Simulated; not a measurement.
# Rb2Sb2In2O7, a composed functional: a self-consistent calculation at fixed positions

Program: an electronic-structure code (development build), plane waves with its own PAW datasets. The cell is a known structure type with other elements put in, at an estimated volume. It was generated, and needn't be a real material.

## Input

Lengths are in Å, energies in eV and positions fractional. Keys for the starting density, mixing and convergence are left out.

```yaml
crystal:
  lattice:
    - [5.895596, 0.0, 0.0]
    - [-2.947798, 5.105738, 0.0]
    - [0.0, 0.0, 8.420784]
  atoms:
    - { symbol: Rb, position: [0.33333, 0.66667, 0.58969] }
    - { symbol: Rb, position: [0.66667, 0.33333, 0.41031] }
    - { symbol: Sb, position: [0.33333, 0.66667, 0.15516] }
    - { symbol: Sb, position: [0.66667, 0.33333, 0.84484] }
    - { symbol: In, position: [0.0, 0.0, 0.21158] }
    - { symbol: In, position: [0.0, 0.0, 0.78842] }
    - { symbol: O, position: [0.16874, 0.83126, 0.2895] }
    - { symbol: O, position: [0.16874, 0.33748, 0.2895] }
    - { symbol: O, position: [0.66252, 0.83126, 0.2895] }
    - { symbol: O, position: [0.83126, 0.16874, 0.7105] }
    - { symbol: O, position: [0.33748, 0.16874, 0.7105] }
    - { symbol: O, position: [0.83126, 0.66252, 0.7105] }
    - { symbol: O, position: [0.0, 0.0, 0.0] }
kpoints:
  mp_grid: { grid: [4, 4, 2], shift: [0.0, 0.0, 0.0] }
magnetization:
  spin_polarized: false
scf:
  occupations: { method: cold, width: 0.061 }
  lower_state_search: "off"
hamiltonian:
  pseudopotentials: { kind: paw }
  xc: { exchange: { b88: 0.84, rpbe: 0.16 }, correlation: pbe }
basis:
  ecutwfc: 420
```

## Result

- Free energy: -34772.8991 eV per cell, -2674.8384 eV per atom (its zero depends on the PAW datasets)
- Energy extrapolated to zero smearing: -34772.8991 eV per cell
- Valence electrons: 116
- k-points at the start of the run: 8
- Spin: not polarised

Electrons near each atom are the smooth valence density's integral over a sphere (radii in Å: Rb 1.40, Sb 1.40, In 1.40, O 0.95). The spheres may overlap, only waves up to 11 Å⁻¹ are summed, and the values aren't ionic charges.

| Atom | Electrons |
|---|---|
| Rb 1 | 7.47 |
| Rb 2 | 7.47 |
| Sb 3 | 13.28 |
| Sb 4 | 13.28 |
| In 5 | 13.23 |
| In 6 | 13.23 |
| O 7 | 5.78 |
| O 8 | 5.78 |
| O 9 | 5.78 |
| O 10 | 5.78 |
| O 11 | 5.78 |
| O 12 | 5.78 |
| O 13 | 5.96 |

Long-wave Fourier components of the smooth valence density, as its integral over the cell times exp(-iG·r), in electrons:

| h k l | d, Å | Re | Im |
|---|---|---|---|
| 0 0 1 | 8.421 | 4.79 | 0.00 |
| 0 1 0 | 5.106 | 12.8 | 0.00 |
| 1 0 0 | 5.106 | 12.8 | 0.00 |
| 1 -1 0 | 5.106 | 12.8 | 0.00 |
| 0 1 1 | 4.366 | 27.4 | 0.00 |
| 0 1 -1 | 4.366 | -12.0 | 0.00 |
| 1 0 1 | 4.366 | -12.0 | 0.00 |
| 1 0 -1 | 4.366 | 27.4 | 0.00 |
| 1 -1 1 | 4.366 | 27.4 | 0.00 |
| 1 -1 -1 | 4.366 | -12.0 | 0.00 |
| 0 0 2 | 4.210 | -42.2 | 0.00 |
| 0 1 2 | 3.248 | 6.40 | 0.00 |
| 0 1 -2 | 3.248 | -30.1 | 0.00 |
| 1 0 2 | 3.248 | -30.1 | 0.00 |

This state isn't known to be the ground state.
